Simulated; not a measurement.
# Ir4Sb4, r2SCAN +U: a self-consistent calculation at fixed positions

Program: an electronic-structure code (development build), plane waves with its own PAW datasets. The cell is a known structure type with other elements put in, at an estimated volume. It was generated, and needn't be a real material.

## Input

Lengths are in Å, energies in eV and positions fractional. Keys for the starting density, mixing and convergence are left out.

```yaml
crystal:
  lattice:
    - [6.022454, 0.0, 0.0]
    - [0.0, 3.836367, 0.0]
    - [0.0, 0.0, 6.429666]
  atoms:
    - { symbol: Ir, position: [0.05, 0.25, 0.21] }
    - { symbol: Ir, position: [0.45, 0.75, 0.71] }
    - { symbol: Ir, position: [0.55, 0.25, 0.29] }
    - { symbol: Ir, position: [0.95, 0.75, 0.79] }
    - { symbol: Sb, position: [0.21, 0.25, 0.58] }
    - { symbol: Sb, position: [0.29, 0.75, 0.08] }
    - { symbol: Sb, position: [0.71, 0.25, 0.92] }
    - { symbol: Sb, position: [0.79, 0.75, 0.42] }
kpoints:
  mp_grid: { grid: [3, 5, 3], shift: [0.0, 0.0, 0.0] }
magnetization:
  spin_polarized: false
scf:
  occupations: { method: tetrahedron }
  lower_state_search: "off"
hamiltonian:
  pseudopotentials: { kind: paw }
  xc: r2scan
  hubbard:
    projectors: all-electron-ortho-atomic
    sites: [{ species: Ir, l: d, u_eff: 1.32 }]
basis:
  ecutwfc: 500
```

## Result

- Free energy: -73788.0532 eV per cell, -9223.5067 eV per atom (its zero depends on the PAW datasets)
- Valence electrons: 128
- k-points at the start of the run: 12
- Spin: not polarised

Electrons near each atom are the smooth valence density's integral over a sphere (radii in Å: Ir 1.40, Sb 1.40). The spheres may overlap, only waves up to 11 Å⁻¹ are summed, and the values aren't ionic charges.

| Atom | Electrons |
|---|---|
| Ir 1 | 16.27 |
| Ir 2 | 16.27 |
| Ir 3 | 16.27 |
| Ir 4 | 16.27 |
| Sb 5 | 13.40 |
| Sb 6 | 13.40 |
| Sb 7 | 13.40 |
| Sb 8 | 13.40 |

Eigenvalues of the Hubbard occupation matrices (for one spin):

- Ir 1 5d: 0.74 0.75 0.84 0.91 0.94
- Ir 2 5d: 0.74 0.75 0.84 0.91 0.94
- Ir 3 5d: 0.74 0.75 0.84 0.91 0.94
- Ir 4 5d: 0.74 0.75 0.84 0.91 0.94

Long-wave Fourier components of the smooth valence density, as the integral over the cell of the density times exp(-iG·r), in electrons:

| h k l | d, Å | Re | Im |
|---|---|---|---|
| 1 0 1 | 4.395 | 2.54 | 0.00 |
| 1 0 -1 | 4.395 | 2.54 | 0.00 |
| 0 1 1 | 3.295 | -24.0 | 0.00 |
| 0 1 -1 | 3.295 | 24.0 | 0.00 |
| 0 0 2 | 3.215 | -17.5 | 0.00 |
| 2 0 0 | 3.011 | 1.51 | 0.00 |
| 1 1 1 | 2.890 | 26.1 | 0.00 |
| 1 1 -1 | 2.890 | 26.1 | 0.00 |
| 1 -1 1 | 2.890 | -26.1 | 0.00 |
| 1 -1 -1 | 2.890 | -26.1 | 0.00 |
| 1 0 2 | 2.836 | -33.3 | 0.00 |
| 1 0 -2 | 2.836 | 33.3 | 0.00 |
| 2 0 1 | 2.727 | -13.4 | 0.00 |
| 2 0 -1 | 2.727 | 13.4 | 0.00 |

This state isn't known to be the ground state.
